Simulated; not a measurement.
# Na6Al2P4, a composed functional: a self-consistent calculation at fixed positions

Program: an electronic-structure code (development build), plane waves with its own PAW datasets. The cell is strained, with displaced atoms. It was generated, and needn't be a real material.

## Input

Lengths are in Å, energies in eV and positions fractional. Keys for the starting density, mixing and convergence are left out.

```yaml
crystal:
  lattice:
    - [-0.039129, 0.039554, 6.076114]
    - [6.805073, 0.056243, -0.043611]
    - [3.476883, 6.671043, -3.016924]
  atoms:
    - { symbol: Na, position: [0.193079, 0.53337, 0.01038] }
    - { symbol: Na, position: [0.779867, 0.495182, 0.021231] }
    - { symbol: Al, position: [0.276375, 0.979736, 0.008007] }
    - { symbol: Al, position: [0.734638, 0.019566, 0.994964] }
    - { symbol: P, position: [0.030805, 0.102794, 0.202542] }
    - { symbol: P, position: [0.913664, 0.913504, 0.813312] }
    - { symbol: P, position: [0.455903, 0.232178, 0.822874] }
    - { symbol: P, position: [0.67277, 0.689226, 0.230283] }
    - { symbol: Na, position: [0.276205, 0.982244, 0.60041] }
    - { symbol: Na, position: [0.658989, 0.016638, 0.401083] }
    - { symbol: Na, position: [0.205362, 0.623225, 0.375281] }
    - { symbol: Na, position: [0.803686, 0.436405, 0.584949] }
kpoints:
  mp_grid: { grid: [3, 3, 3], shift: [0.0, 0.0, 0.0] }
magnetization:
  spin_polarized: false
scf:
  occupations: { method: fermi_dirac, width: 0.1225 }
  lower_state_search: "off"
hamiltonian:
  pseudopotentials: { kind: paw }
  xc: { exchange: { rpw86: 0.62, rpbe: 0.38 }, correlation: vwn5 }
basis:
  ecutwfc: 420
```

## Result

- Free energy: -13271.2340 eV per cell, -1105.9362 eV per atom (its zero depends on the PAW datasets)
- Energy extrapolated to zero smearing: -13271.2322 eV per cell
- Valence electrons: 80
- k-points at the start of the run: 14
- Spin: not polarised

Electrons near each atom are the smooth valence density's integral over a sphere (radii in Å: Na 1.40, Al 1.40, P 1.39). The spheres may overlap, only waves up to 11 Å⁻¹ are summed, and the values aren't ionic charges.

| Atom | Electrons |
|---|---|
| Na 1 | 8.37 |
| Na 2 | 8.40 |
| Al 3 | 2.16 |
| Al 4 | 3.10 |
| P 5 | 4.64 |
| P 6 | 4.67 |
| P 7 | 4.98 |
| P 8 | 4.63 |
| Na 9 | 8.27 |
| Na 10 | 8.23 |
| Na 11 | 8.24 |
| Na 12 | 8.35 |

Long-wave Fourier components of the smooth valence density, as the integral over the cell of the density times exp(-iG·r), in electrons:

| h k l | d, Å | Re | Im |
|---|---|---|---|
| 0 0 1 | 6.662 | -0.19 | -3.87 |
| 0 1 1 | 6.101 | -4.31 | 2.86 |
| 0 1 0 | 6.019 | -3.41 | 3.34 |
| 1 0 0 | 5.555 | 4.73 | 2.85 |
| 1 0 -1 | 5.501 | 3.44 | 1.73 |
| 1 -1 -1 | 4.561 | -6.50 | -0.09 |
| 1 1 0 | 4.503 | -1.68 | -0.68 |
| 1 1 1 | 3.767 | 4.70 | 3.59 |
| 1 -1 -2 | 3.766 | 0.72 | 0.09 |
| 1 -1 0 | 3.761 | -14.7 | -5.44 |
| 0 1 2 | 3.748 | -18.7 | 3.98 |
| 1 1 -1 | 3.695 | -8.33 | 3.70 |
| 0 1 -1 | 3.691 | -19.3 | -3.94 |
| 1 0 1 | 3.608 | 5.56 | 0.08 |

This state isn't known to be the ground state.
